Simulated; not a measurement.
# Tm5Pd10Si10, LDA: a self-consistent calculation at fixed positions

Program: an electronic-structure code (development build), plane waves with its own PAW datasets. The cell is a slab in vacuum. It was generated, and needn't be a real material.

## Input

Lengths are in Å, energies in eV and positions fractional. Keys for the starting density, mixing and convergence are left out.

```yaml
crystal:
  lattice:
    - [5.610319, 0.0, 0.0]
    - [-1.380609, -3.684595, 0.0]
    - [0.0, 0.0, 29.533066]
  atoms:
    - { symbol: Tm, position: [0.289033, 0.165593, 0.107257] }
    - { symbol: Tm, position: [0.580711, 0.250296, 0.232458] }
    - { symbol: Tm, position: [0.854433, 0.440633, 0.351907] }
    - { symbol: Tm, position: [0.129733, 0.657522, 0.477165] }
    - { symbol: Tm, position: [0.440583, 0.836474, 0.614933] }
    - { symbol: Pd, position: [0.655177, 0.827379, 0.076229] }
    - { symbol: Pd, position: [0.985969, 0.997259, 0.207838] }
    - { symbol: Pd, position: [0.258881, 0.125194, 0.326106] }
    - { symbol: Pd, position: [0.641685, 0.302076, 0.447471] }
    - { symbol: Pd, position: [0.904889, 0.430612, 0.580278] }
    - { symbol: Pd, position: [0.534313, 0.245353, 0.013885] }
    - { symbol: Pd, position: [0.82028, 0.369367, 0.141903] }
    - { symbol: Pd, position: [0.143026, 0.543538, 0.270192] }
    - { symbol: Pd, position: [0.457449, 0.798615, 0.392719] }
    - { symbol: Pd, position: [0.698921, 0.906085, 0.518389] }
    - { symbol: Si, position: [0.311625, 0.642934, 0.031574] }
    - { symbol: Si, position: [0.606574, 0.806686, 0.162803] }
    - { symbol: Si, position: [0.953848, 0.990885, 0.272191] }
    - { symbol: Si, position: [0.152734, 0.057442, 0.405231] }
    - { symbol: Si, position: [0.532759, 0.39611, 0.525146] }
    - { symbol: Si, position: [0.906246, 0.447503, 0.062127] }
    - { symbol: Si, position: [0.258887, 0.65361, 0.189091] }
    - { symbol: Si, position: [0.543653, 0.784358, 0.310143] }
    - { symbol: Si, position: [0.78223, 0.864551, 0.443826] }
    - { symbol: Si, position: [0.11103, 0.109222, 0.553425] }
kpoints:
  mp_grid: { grid: [4, 5, 1], shift: [0.0, 0.0, 0.0] }
magnetization:
  spin_polarized: false
scf:
  occupations: { method: fermi_dirac }
  lower_state_search: "off"
hamiltonian:
  pseudopotentials: { kind: paw }
  xc: lda
basis:
  ecutwfc: 420
```

## Result

- Free energy: -137952.4085 eV per cell, -5518.0963 eV per atom (its zero depends on the PAW datasets)
- Energy extrapolated to zero smearing: -137951.4164 eV per cell
- Valence electrons: 335
- k-points at the start of the run: 11
- Spin: not polarised

Electrons near each atom are the smooth valence density's integral over a sphere (radii in Å: Tm 1.40, Pd 1.40, Si 1.40). The spheres may overlap, only waves up to 11 Å⁻¹ are summed, and the values aren't ionic charges.

| Atom | Electrons |
|---|---|
| Tm 1 | 20.99 |
| Tm 2 | 21.11 |
| Tm 3 | 21.05 |
| Tm 4 | 21.14 |
| Tm 5 | 20.82 |
| Pd 6 | 17.73 |
| Pd 7 | 18.04 |
| Pd 8 | 17.78 |
| Pd 9 | 18.10 |
| Pd 10 | 17.54 |
| Pd 11 | 17.46 |
| Pd 12 | 17.70 |
| Pd 13 | 18.04 |
| Pd 14 | 17.74 |
| Pd 15 | 18.15 |
| Si 16 | 3.83 |
| Si 17 | 4.34 |
| Si 18 | 5.60 |
| Si 19 | 3.81 |
| Si 20 | 4.75 |
| Si 21 | 3.76 |
| Si 22 | 3.99 |
| Si 23 | 3.74 |
| Si 24 | 4.97 |
| Si 25 | 3.85 |

Long-wave Fourier components of the smooth valence density, as its integral over the cell times exp(-iG·r), in electrons:

| h k l | d, Å | Re | Im |
|---|---|---|---|
| 0 0 1 | 29.533 | -63.9 | -143 |
| 0 0 2 | 14.767 | 33.0 | -41.0 |
| 0 0 3 | 9.844 | -12.1 | -4.40 |
| 0 0 4 | 7.383 | -6.65 | -32.8 |
| 0 0 5 | 5.907 | 6.78 | -17.6 |
| 1 0 0 | 5.254 | -23.9 | 18.4 |
| 1 0 1 | 5.172 | -12.5 | -11.1 |
| 1 0 -1 | 5.172 | -15.8 | 5.57 |
| 1 0 2 | 4.950 | -15.5 | 30.2 |
| 1 0 -2 | 4.950 | -39.1 | 9.94 |
| 0 0 6 | 4.922 | -14.6 | 9.14 |
| 1 0 3 | 4.635 | -22.3 | 0.38 |
| 1 0 -3 | 4.635 | -32.2 | -43.7 |
| 1 0 4 | 4.281 | 0.13 | 4.54 |

This state isn't known to be the ground state.
